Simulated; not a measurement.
# AgNMn3, PBE: a self-consistent calculation at fixed positions

Program: an electronic-structure code (development build), plane waves with its own PAW datasets. The cell is strained, with displaced atoms. It was generated, and needn't be a real material.

## Input

Lengths are in Å, energies in eV and positions fractional. Keys for the starting density, mixing and convergence are left out.

```yaml
crystal:
  lattice:
    - [4.046652, -0.015733, 0.015942]
    - [-0.015733, 3.968511, 0.010099]
    - [0.015942, 0.010099, 4.035569]
  atoms:
    - { symbol: Ag, position: [0.018523, 0.982694, 0.00973] }
    - { symbol: "N", position: [0.470436, 0.504811, 0.480257] }
    - { symbol: Mn, position: [0.008072, 0.491382, 0.484758] }
    - { symbol: Mn, position: [0.483326, 0.012049, 0.485048] }
    - { symbol: Mn, position: [0.463532, 0.505036, 0.005595] }
kpoints:
  mp_grid: { grid: [5, 5, 5], shift: [0.5, 0.0, 0.5] }
magnetization:
  spin_polarized: false
scf:
  occupations: { method: fermi_dirac }
  lower_state_search: "off"
hamiltonian:
  pseudopotentials: { kind: paw }
  xc: pbe
basis:
  ecutwfc: 420
```

## Result

- Free energy: -19669.5012 eV per cell, -3933.9002 eV per atom (its zero depends on the PAW datasets)
- Energy extrapolated to zero smearing: -19669.3536 eV per cell
- Valence electrons: 69
- k-points at the start of the run: 63
- Spin: not polarised

Electrons near each atom are the smooth valence density's integral over a sphere (radii in Å: Ag 1.40, N 1.02, Mn 1.40). The spheres may overlap, only waves up to 11 Å⁻¹ are summed, and the values aren't ionic charges.

| Atom | Electrons |
|---|---|
| Ag 1 | 18.21 |
| N 2 | 5.05 |
| Mn 3 | 14.74 |
| Mn 4 | 14.73 |
| Mn 5 | 14.72 |

Long-wave Fourier components of the smooth valence density, as its integral over the cell times exp(-iG·r), in electrons:

| h k l | d, Å | Re | Im |
|---|---|---|---|
| 1 0 0 | 4.046 | -0.67 | -7.13 |
| 0 0 1 | 4.035 | -0.90 | -4.14 |
| 0 1 0 | 3.968 | -1.09 | 0.54 |
| 1 0 1 | 2.869 | 4.92 | -1.54 |
| 1 0 -1 | 2.846 | 5.66 | -1.52 |
| 1 -1 0 | 2.845 | 4.71 | -0.15 |
| 0 1 1 | 2.837 | 5.08 | 2.89 |
| 0 1 -1 | 2.822 | 5.09 | 2.78 |
| 1 1 0 | 2.822 | 4.94 | 2.08 |
| 1 -1 1 | 2.327 | 32.4 | 0.46 |
| 1 -1 -1 | 2.323 | 32.4 | -0.34 |
| 1 1 1 | 2.323 | 33.0 | 1.86 |
| 1 1 -1 | 2.303 | 32.6 | 1.07 |
| 2 0 0 | 2.023 | 31.9 | 2.92 |

This state isn't known to be the ground state.
